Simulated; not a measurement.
# Na4Mg2Pb2, a composed functional: a self-consistent calculation at fixed positions

Program: an electronic-structure code (development build), plane waves with its own PAW datasets. The cell is a slab in vacuum. It was generated, and needn't be a real material.

## Input

Lengths are in Å, energies in eV and positions fractional. Keys for the starting density, mixing and convergence are left out.

```yaml
crystal:
  lattice:
    - [9.916316, 0.0, 0.0]
    - [0.040243, -5.04878, 0.0]
    - [0.0, 0.0, 20.0929557]
  atoms:
    - { symbol: Na, position: [0.587094, 0.555726, 0.42303383] }
    - { symbol: Na, position: [0.071201, 0.092117, 0.50058914] }
    - { symbol: Na, position: [0.920686, 0.569965, 0.43665775] }
    - { symbol: Na, position: [0.412245, 0.02493, 0.50230109] }
    - { symbol: Mg, position: [0.25161, 0.578515, 0.57614435] }
    - { symbol: Mg, position: [0.745741, 0.529171, 0.57696617] }
    - { symbol: Pb, position: [0.254792, 0.571616, 0.42700359] }
    - { symbol: Pb, position: [0.739192, 0.135358, 0.50730573] }
kpoints:
  mp_grid: { grid: [2, 4, 1], shift: [0.5, 0.5, 0.0] }
magnetization:
  spin_polarized: false
scf:
  occupations: { method: fermi_dirac, width: 0.0387 }
  lower_state_search: "off"
hamiltonian:
  pseudopotentials: { kind: paw }
  xc: { exchange: r2scan, correlation: pbe }
efield:
  axis: 3
  dipole_correction: true
basis:
  ecutwfc: 500
```

## Result

- Free energy: -33642.1348 eV per cell, -4205.2669 eV per atom (its zero depends on the PAW datasets)
- Energy extrapolated to zero smearing: -33642.1206 eV per cell
- Valence electrons: 84
- k-points at the start of the run: 4
- Spin: not polarised

Electrons near each atom are the smooth valence density's integral over a sphere (radii in Å: Na 1.40, Mg 1.40, Pb 1.40). The spheres may overlap, only waves up to 11 Å⁻¹ are summed, and the values aren't ionic charges.

| Atom | Electrons |
|---|---|
| Na 1 | 8.21 |
| Na 2 | 8.22 |
| Na 3 | 8.22 |
| Na 4 | 8.24 |
| Mg 5 | 8.69 |
| Mg 6 | 8.86 |
| Pb 7 | 12.00 |
| Pb 8 | 12.16 |

Long-wave Fourier components of the smooth valence density, as its integral over the cell times exp(-iG·r), in electrons:

| h k l | d, Å | Re | Im |
|---|---|---|---|
| 0 0 1 | 20.093 | -77.6 | -3.75 |
| 0 0 2 | 10.046 | 60.4 | 6.57 |
| 1 0 0 | 9.916 | -0.99 | 0.31 |
| 1 0 1 | 8.892 | -2.14 | -0.50 |
| 1 0 -1 | 8.892 | 3.46 | -1.23 |
| 1 0 2 | 7.057 | 4.87 | 1.78 |
| 1 0 -2 | 7.057 | -4.45 | 2.60 |
| 0 0 3 | 6.698 | -37.7 | -7.79 |
| 1 0 3 | 5.550 | -6.36 | -3.54 |
| 1 0 -3 | 5.550 | 3.85 | -3.45 |
| 0 1 0 | 5.049 | -18.2 | 2.25 |
| 0 0 4 | 5.023 | 15.3 | 7.26 |
| 2 0 0 | 4.958 | -22.5 | -0.60 |
| 0 1 1 | 4.897 | 16.6 | 3.04 |

This state isn't known to be the ground state.
